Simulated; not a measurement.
# Ge2LuSi2, PBE with spin-orbit coupling: a self-consistent calculation at fixed positions

Program: an electronic-structure code (development build), plane waves with its own PAW datasets. The cell is a known structure type with other elements put in, at an estimated volume. It was generated, and needn't be a real material.

## Input

Lengths are in Å, energies in eV and positions fractional. Keys for the starting density, mixing and convergence are left out.

```yaml
crystal:
  lattice:
    - [0.0, 4.196042, 0.0]
    - [4.196042, 0.0, 0.0]
    - [2.098021, 2.098021, -4.875402]
  atoms:
    - { symbol: Ge, position: [0.75, 0.25, 0.5] }
    - { symbol: Ge, position: [0.25, 0.75, 0.5] }
    - { symbol: Lu, position: [0.0, 0.0, 0.0] }
    - { symbol: Si, position: [0.375, 0.375, 0.25] }
    - { symbol: Si, position: [0.625, 0.625, 0.75] }
kpoints:
  mp_grid: { grid: [5, 5, 4], shift: [0.0, 0.0, 0.5] }
magnetization:
  noncollinear: true
  spin_orbit: true
scf:
  occupations: { method: fermi_dirac }
hamiltonian:
  pseudopotentials: { kind: paw_fr }
  xc: pbe
basis:
  ecutwfc: 420
```

## Result

- Free energy: -24610.2999 eV per cell, -4922.0600 eV per atom (its zero depends on the PAW datasets)
- Energy extrapolated to zero smearing: -24610.2603 eV per cell
- Valence electrons: 61
- k-points at the start of the run: 30
- Spin: spinor wavefunctions, with every site's spin moment under 0.01 μB

Electrons near each atom are the smooth valence density's integral over a sphere (radii in Å: Ge 1.40, Lu 1.40, Si 1.40). The spheres may overlap, only waves up to 11 Å⁻¹ are summed, and the values aren't ionic charges.

| Atom | Electrons |
|---|---|
| Ge 1 | 13.34 |
| Ge 2 | 13.34 |
| Lu 3 | 22.81 |
| Si 4 | 3.76 |
| Si 5 | 3.76 |

Long-wave Fourier components of the smooth valence density, as its integral over the cell times exp(-iG·r), in electrons:

| h k l | d, Å | Re | Im |
|---|---|---|---|
| 0 0 1 | 4.875 | -2.71 | 0.00 |
| 0 1 0 | 3.854 | 16.8 | 0.00 |
| 0 1 1 | 3.854 | 16.8 | 0.00 |
| 1 0 0 | 3.854 | 16.8 | 0.00 |
| 1 0 1 | 3.854 | 16.8 | 0.00 |
| 1 1 1 | 2.967 | -0.12 | 0.00 |
| 1 -1 0 | 2.967 | -0.12 | 0.00 |
| 0 1 2 | 2.570 | 16.4 | 0.00 |
| 0 1 -1 | 2.570 | 16.4 | 0.00 |
| 1 0 2 | 2.570 | 16.4 | 0.00 |
| 1 0 -1 | 2.570 | 16.4 | 0.00 |
| 1 1 0 | 2.535 | 32.7 | 0.00 |
| 1 1 2 | 2.535 | 32.7 | 0.00 |
| 1 -1 1 | 2.535 | 32.7 | 0.00 |

This state isn't known to be the ground state.
